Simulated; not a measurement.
# Se6Zr2S, HSE06: a self-consistent calculation at fixed positions

Program: an electronic-structure code (development build), plane waves with its own PAW datasets. The cell is a crystal's, with a point defect. It was generated, and needn't be a real material.

## Input

Lengths are in Å, energies in eV and positions fractional. Keys for the starting density, mixing and convergence are left out.

```yaml
crystal:
  lattice:
    - [5.699261, -0.012665, -0.077408]
    - [-0.008775, 3.929994, 0.044271]
    - [-1.428895, 0.113456, 9.832705]
  atoms:
    - { symbol: Se, position: [0.737703, 0.323463, 0.540158] }
    - { symbol: Se, position: [0.243129, 0.775112, 0.471054] }
    - { symbol: Zr, position: [0.271886, 0.255236, 0.678774] }
    - { symbol: Zr, position: [0.720159, 0.713114, 0.360697] }
    - { symbol: Se, position: [0.485249, 0.284798, 0.161763] }
    - { symbol: Se, position: [0.584808, 0.70685, 0.834681] }
    - { symbol: Se, position: [0.891194, 0.380596, 0.162328] }
    - { symbol: Se, position: [0.080373, 0.768781, 0.845234] }
    - { symbol: S, position: [0.938399, 0.257339, 0.903016] }
kpoints:
  mp_grid: { grid: [2, 3, 1], shift: [0, 0, 0] }
magnetization:
  spin_polarized: false
scf:
  occupations: { method: fermi_dirac, width: 0.1225 }
hamiltonian:
  pseudopotentials: { kind: paw }
  xc: hse06
basis:
  ecutwfc: 420
```

## Result

The hybrid ran on the mesh above. Its free energy and density were then corrected to a 3×5×2 mesh, by adding the change that a PBE run showed between the two meshes.

- Free energy: -42101.7012 eV per cell, -4677.9668 eV per atom (its zero depends on the PAW datasets)
- Valence electrons: 126
- k-points at the start of the run: 4
- Spin: not polarised

Electrons near each atom are the smooth valence density's integral over a sphere (radii in Å: Se 1.40, Zr 1.40, S 1.32). The spheres may overlap, only waves up to 11 Å⁻¹ are summed, and the values aren't ionic charges.

| Atom | Electrons |
|---|---|
| Se 1 | 15.21 |
| Se 2 | 15.00 |
| Zr 3 | 9.66 |
| Zr 4 | 9.93 |
| Se 5 | 14.97 |
| Se 6 | 14.91 |
| Se 7 | 15.03 |
| Se 8 | 15.23 |
| S 9 | 5.43 |

Long-wave Fourier components of the smooth valence density, as its integral over the cell times exp(-iG·r), in electrons:

| h k l | d, Å | Re | Im |
|---|---|---|---|
| 0 0 1 | 9.810 | -4.73 | 5.41 |
| 1 0 0 | 5.629 | -2.27 | 9.68 |
| 1 0 -1 | 5.252 | -9.21 | -0.88 |
| 0 0 2 | 4.905 | -4.52 | 4.31 |
| 1 0 1 | 4.581 | 16.8 | 7.43 |
| 1 0 -2 | 4.025 | 1.95 | -7.55 |
| 0 1 0 | 3.929 | -19.6 | 1.16 |
| 0 1 1 | 3.676 | -21.1 | 4.25 |
| 0 1 -1 | 3.620 | 16.3 | -10.6 |
| 1 0 2 | 3.440 | 6.67 | 4.54 |
| 0 0 3 | 3.270 | -52.5 | 0.98 |
| 1 -1 0 | 3.223 | -13.6 | -19.1 |
| 1 1 0 | 3.220 | 14.6 | -11.7 |
| 1 -1 -1 | 3.166 | 17.2 | -6.39 |

This state isn't known to be the ground state.
